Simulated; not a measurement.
# O6Si2In2, PBE with spin-orbit coupling: a self-consistent calculation at fixed positions

Program: an electronic-structure code (development build), plane waves with its own PAW datasets. The cell is a known structure type with other elements put in, then strained and with its atoms displaced. It was generated, and needn't be a real material.

## Input

Lengths are in Å, energies in eV and positions fractional. Keys for the starting density, mixing and convergence are left out.

```yaml
crystal:
  lattice:
    - [1.649248, 2.908316, -0.04356]
    - [-1.642484, 2.904411, -0.035692]
    - [-0.028619, -0.166424, 12.144686]
  atoms:
    - { symbol: O, position: [0.318682, 0.326587, 0.083423] }
    - { symbol: O, position: [0.671241, 0.667171, 0.588534] }
    - { symbol: O, position: [0.344283, 0.317521, 0.414438] }
    - { symbol: O, position: [0.675766, 0.666448, 0.914296] }
    - { symbol: O, position: [0.002976, 0.988764, 0.250706] }
    - { symbol: O, position: [0.006152, 0.00385, 0.750554] }
    - { symbol: Si, position: [0.336086, 0.332629, 0.247873] }
    - { symbol: Si, position: [0.665093, 0.660601, 0.749385] }
    - { symbol: In, position: [0.013133, 0.998775, 0.001945] }
    - { symbol: In, position: [0.99792, 0.000683, 0.500241] }
kpoints:
  mp_grid: { grid: [6, 6, 2], shift: [0.0, 0.5, 0.0] }
magnetization:
  noncollinear: true
  spin_orbit: true
scf:
  occupations: { method: fermi_dirac }
hamiltonian:
  pseudopotentials: { kind: paw_fr }
  xc: pbe
basis:
  ecutwfc: 420
```

## Result

- Free energy: -15875.5292 eV per cell, -1587.5529 eV per atom (its zero depends on the PAW datasets)
- Energy extrapolated to zero smearing: -15875.4874 eV per cell
- Valence electrons: 70
- k-points at the start of the run: 36
- Spin: spinor wavefunctions, with every site's spin moment under 0.01 μB

Electrons near each atom are the smooth valence density's integral over a sphere (radii in Å: O 0.95, Si 1.40, In 1.40). The spheres may overlap, only waves up to 11 Å⁻¹ are summed, and the values aren't ionic charges.

| Atom | Electrons |
|---|---|
| O 1 | 5.74 |
| O 2 | 5.72 |
| O 3 | 5.71 |
| O 4 | 5.71 |
| O 5 | 5.73 |
| O 6 | 5.74 |
| Si 7 | 4.00 |
| Si 8 | 4.07 |
| In 9 | 11.69 |
| In 10 | 11.63 |

Long-wave Fourier components of the smooth valence density, as its integral over the cell times exp(-iG·r), in electrons:

| h k l | d, Å | Re | Im |
|---|---|---|---|
| 0 0 1 | 12.141 | 0.12 | 0.03 |
| 0 0 2 | 6.071 | 15.9 | -0.30 |
| 0 0 3 | 4.047 | 0.44 | -0.29 |
| 0 0 4 | 3.035 | 16.0 | -0.43 |
| 1 1 0 | 2.905 | 12.8 | -0.73 |
| 1 0 0 | 2.867 | 14.0 | -0.60 |
| 0 1 0 | 2.861 | 14.1 | -0.08 |
| 1 1 -1 | 2.843 | -9.78 | -0.79 |
| 1 1 1 | 2.808 | 8.72 | -0.74 |
| 1 0 -1 | 2.801 | 9.51 | -0.90 |
| 0 1 -1 | 2.791 | 8.39 | 0.57 |
| 1 0 1 | 2.779 | -8.33 | -0.92 |
| 0 1 1 | 2.779 | -8.83 | -0.24 |
| 1 1 -2 | 2.649 | 1.88 | -0.40 |

This state isn't known to be the ground state.
